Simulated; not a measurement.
# EuRuAl4Si2, PBE: a self-consistent calculation at fixed positions

Program: an electronic-structure code (development build), plane waves with its own PAW datasets. The cell is a known structure type with other elements put in, then strained and with its atoms displaced. It was generated, and needn't be a real material.

## Input

Lengths are in Å, energies in eV and positions fractional. Keys for the starting density, mixing and convergence are left out.

```yaml
crystal:
  lattice:
    - [4.29811, 7.8e-05, 0.023149]
    - [7.8e-05, 4.169489, -0.05465]
    - [0.045641, -0.107749, 8.246588]
  atoms:
    - { symbol: Eu, position: [0.003863, 0.992682, 0.500273] }
    - { symbol: Ru, position: [0.007193, 0.009959, 0.994352] }
    - { symbol: Al, position: [0.998948, 0.491197, 0.171724] }
    - { symbol: Al, position: [0.505194, 0.996911, 0.160353] }
    - { symbol: Al, position: [0.012959, 0.499124, 0.836275] }
    - { symbol: Al, position: [0.498634, 0.99518, 0.830912] }
    - { symbol: Si, position: [0.499135, 0.502615, 0.362627] }
    - { symbol: Si, position: [0.501717, 0.48699, 0.642517] }
kpoints:
  mp_grid: { grid: [4, 4, 3], shift: [0.5, 0.5, 0.5] }
magnetization:
  spin_polarized: false
scf:
  occupations: { method: fermi_dirac }
  lower_state_search: "off"
hamiltonian:
  pseudopotentials: { kind: paw }
  xc: pbe
basis:
  ecutwfc: 420
```

## Result

- Free energy: -18064.1974 eV per cell, -2258.0247 eV per atom (its zero depends on the PAW datasets)
- Energy extrapolated to zero smearing: -18063.7852 eV per cell
- Valence electrons: 53
- k-points at the start of the run: 24
- Spin: not polarised

Electrons near each atom are the smooth valence density's integral over a sphere (radii in Å: Eu 1.40, Ru 1.40, Al 1.40, Si 1.40). The spheres may overlap, only waves up to 11 Å⁻¹ are summed, and the values aren't ionic charges.

| Atom | Electrons |
|---|---|
| Eu 1 | 14.75 |
| Ru 2 | 15.54 |
| Al 3 | 2.21 |
| Al 4 | 2.19 |
| Al 5 | 2.29 |
| Al 6 | 2.26 |
| Si 7 | 3.46 |
| Si 8 | 3.49 |

Long-wave Fourier components of the smooth valence density, as its integral over the cell times exp(-iG·r), in electrons:

| h k l | d, Å | Re | Im |
|---|---|---|---|
| 0 0 1 | 8.244 | 0.03 | 0.64 |
| 1 0 0 | 4.298 | 20.5 | -0.93 |
| 0 1 0 | 4.168 | 20.3 | -0.38 |
| 0 0 2 | 4.122 | 21.2 | 0.86 |
| 1 0 1 | 3.828 | 2.60 | 0.05 |
| 1 0 -1 | 3.794 | 2.33 | -0.62 |
| 0 1 -1 | 3.760 | 2.38 | -1.66 |
| 0 1 1 | 3.681 | 2.50 | -0.74 |
| 1 1 0 | 2.993 | 19.4 | -0.79 |
| 1 -1 0 | 2.992 | 19.4 | -0.47 |
| 1 0 2 | 2.991 | 19.7 | 0.04 |
| 0 1 -2 | 2.970 | 19.6 | -0.73 |
| 1 0 -2 | 2.959 | 19.3 | -1.34 |
| 0 1 2 | 2.893 | 18.8 | 0.43 |

This state isn't known to be the ground state.
